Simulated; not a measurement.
# CsCrP2S7, a composed functional: a self-consistent calculation at fixed positions

Program: an electronic-structure code (development build), plane waves with its own PAW datasets. The cell is strained, with displaced atoms. It was generated, and needn't be a real material.

## Input

Lengths are in Å, energies in eV and positions fractional. Keys for the starting density, mixing and convergence are left out.

```yaml
crystal:
  lattice:
    - [4.27005, 4.847528, 0.132728]
    - [4.160271, -4.748782, 0.057308]
    - [0.725217, -0.042638, -6.814767]
  atoms:
    - { symbol: Cs, position: [0.90226, 0.088811, 0.013237] }
    - { symbol: Cr, position: [0.496924, 0.515565, 0.493336] }
    - { symbol: P, position: [0.954766, 0.659391, 0.587843] }
    - { symbol: P, position: [0.326294, 0.046067, 0.430907] }
    - { symbol: S, position: [0.671541, 0.647747, 0.765729] }
    - { symbol: S, position: [0.361687, 0.297311, 0.244318] }
    - { symbol: S, position: [0.838828, 0.510351, 0.348409] }
    - { symbol: S, position: [0.458732, 0.155902, 0.656174] }
    - { symbol: S, position: [0.172468, 0.569314, 0.70341] }
    - { symbol: S, position: [0.462456, 0.83845, 0.265383] }
    - { symbol: S, position: [0.00689, 0.0218, 0.514188] }
kpoints:
  mp_grid: { grid: [3, 3, 3], shift: [0.5, 0.0, 0.0] }
magnetization:
  spin_polarized: false
scf:
  occupations: { method: cold, width: 0.041 }
  lower_state_search: "off"
hamiltonian:
  pseudopotentials: { kind: paw }
  xc: { exchange: b88, correlation: none }
basis:
  ecutwfc: 420
```

## Result

- Free energy: -16673.9711 eV per cell, -1515.8156 eV per atom (its zero depends on the PAW datasets)
- Energy extrapolated to zero smearing: -16673.9705 eV per cell
- Valence electrons: 75
- k-points at the start of the run: 14
- Spin: not polarised

Electrons near each atom are the smooth valence density's integral over a sphere (radii in Å: Cs 1.40, Cr 1.40, P 1.39, S 1.32). The spheres may overlap, only waves up to 11 Å⁻¹ are summed, and the values aren't ionic charges.

| Atom | Electrons |
|---|---|
| Cs 1 | 6.68 |
| Cr 2 | 13.36 |
| P 3 | 5.71 |
| P 4 | 5.91 |
| S 5 | 5.38 |
| S 6 | 5.60 |
| S 7 | 5.43 |
| S 8 | 5.60 |
| S 9 | 5.77 |
| S 10 | 5.42 |
| S 11 | 5.44 |

Long-wave Fourier components of the smooth valence density, as its integral over the cell times exp(-iG·r), in electrons:

| h k l | d, Å | Re | Im |
|---|---|---|---|
| 0 0 1 | 6.829 | -24.9 | -0.41 |
| 1 0 0 | 6.398 | -10.5 | -0.92 |
| 0 1 0 | 6.245 | -8.76 | 0.82 |
| 1 0 1 | 4.800 | 9.20 | 9.54 |
| 1 -1 0 | 4.797 | 14.8 | -3.92 |
| 0 1 1 | 4.783 | 8.10 | -7.22 |
| 1 0 -1 | 4.549 | 12.8 | 0.93 |
| 0 1 -1 | 4.452 | 16.3 | -0.23 |
| 1 1 0 | 4.201 | 5.08 | -2.09 |
| 1 -1 -1 | 3.953 | -8.76 | 9.87 |
| 1 -1 1 | 3.898 | -7.85 | 9.67 |
| 1 1 1 | 3.719 | -10.2 | 1.42 |
| 1 1 -1 | 3.451 | 1.28 | 1.21 |
| 0 0 2 | 3.414 | 4.73 | -1.27 |

This state isn't known to be the ground state.
